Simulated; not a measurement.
# Rh12Sb4, a composed functional: a self-consistent calculation at fixed positions

Program: an electronic-structure code (development build), plane waves with its own PAW datasets. The cell is a slab in vacuum. It was generated, and needn't be a real material.

## Input

Lengths are in Å, energies in eV and positions fractional. Keys for the starting density, mixing and convergence are left out.

```yaml
crystal:
  lattice:
    - [5.904344, 0.0, 0.0]
    - [-0.014399, -4.127923, 0.0]
    - [0.0, 0.0, 20.157126]
  atoms:
    - { symbol: Rh, position: [0.393919, 0.035713, 0.026356] }
    - { symbol: Rh, position: [0.857694, 0.018886, 0.18774] }
    - { symbol: Rh, position: [0.375645, 0.993083, 0.318983] }
    - { symbol: Rh, position: [0.890628, 0.033968, 0.45372] }
    - { symbol: Rh, position: [0.625751, 0.524213, 0.108122] }
    - { symbol: Rh, position: [0.124823, 0.432371, 0.245458] }
    - { symbol: Rh, position: [0.647766, 0.482416, 0.390873] }
    - { symbol: Rh, position: [0.103362, 0.499821, 0.566167] }
    - { symbol: Rh, position: [0.056554, 0.571414, 0.10863] }
    - { symbol: Rh, position: [0.665205, 0.455009, 0.251768] }
    - { symbol: Rh, position: [0.094152, 0.457124, 0.382339] }
    - { symbol: Rh, position: [0.642959, 0.514748, 0.556122] }
    - { symbol: Sb, position: [0.860817, 0.964376, 0.037283] }
    - { symbol: Sb, position: [0.366494, 0.032788, 0.173635] }
    - { symbol: Sb, position: [0.853246, 0.029219, 0.341212] }
    - { symbol: Sb, position: [0.359635, 0.897788, 0.454508] }
kpoints:
  mp_grid: { grid: [3, 4, 1], shift: [0.5, 0.0, 0.0] }
magnetization:
  spin_polarized: false
scf:
  occupations: { method: methfessel_paxton, width: 0.288 }
  lower_state_search: "off"
hamiltonian:
  pseudopotentials: { kind: paw }
  xc: { exchange: r2scan, correlation: pbe }
basis:
  ecutwfc: 500
```

## Result

- Free energy: -102960.0172 eV per cell, -6435.0011 eV per atom (its zero depends on the PAW datasets)
- Energy extrapolated to zero smearing: -102960.0285 eV per cell
- Valence electrons: 264
- k-points at the start of the run: 7
- Spin: not polarised

Electrons near each atom are the smooth valence density's integral over a sphere (radii in Å: Rh 1.40, Sb 1.40). The spheres may overlap, only waves up to 11 Å⁻¹ are summed, and the values aren't ionic charges.

| Atom | Electrons |
|---|---|
| Rh 1 | 15.88 |
| Rh 2 | 16.20 |
| Rh 3 | 16.10 |
| Rh 4 | 16.36 |
| Rh 5 | 16.15 |
| Rh 6 | 16.19 |
| Rh 7 | 16.36 |
| Rh 8 | 15.77 |
| Rh 9 | 16.24 |
| Rh 10 | 16.18 |
| Rh 11 | 16.39 |
| Rh 12 | 15.78 |
| Sb 13 | 13.08 |
| Sb 14 | 13.03 |
| Sb 15 | 13.58 |
| Sb 16 | 12.96 |

Long-wave Fourier components of the smooth valence density, as its integral over the cell times exp(-iG·r), in electrons:

| h k l | d, Å | Re | Im |
|---|---|---|---|
| 0 0 1 | 20.157 | -31.4 | -136 |
| 0 0 2 | 10.079 | 19.8 | -15.7 |
| 0 0 3 | 6.719 | -5.19 | -22.4 |
| 1 0 0 | 5.904 | 10.4 | 16.1 |
| 1 0 1 | 5.666 | 0.89 | -7.50 |
| 1 0 -1 | 5.666 | -17.5 | 2.88 |
| 1 0 2 | 5.095 | 1.60 | 0.65 |
| 1 0 -2 | 5.095 | -3.60 | 4.60 |
| 0 0 4 | 5.039 | -9.00 | -22.9 |
| 1 0 3 | 4.435 | -0.78 | -7.79 |
| 1 0 -3 | 4.435 | -14.6 | -2.79 |
| 0 1 0 | 4.128 | -8.69 | -7.10 |
| 0 1 1 | 4.044 | 13.6 | -2.33 |
| 0 1 -1 | 4.044 | 36.2 | 9.43 |

This state isn't known to be the ground state.
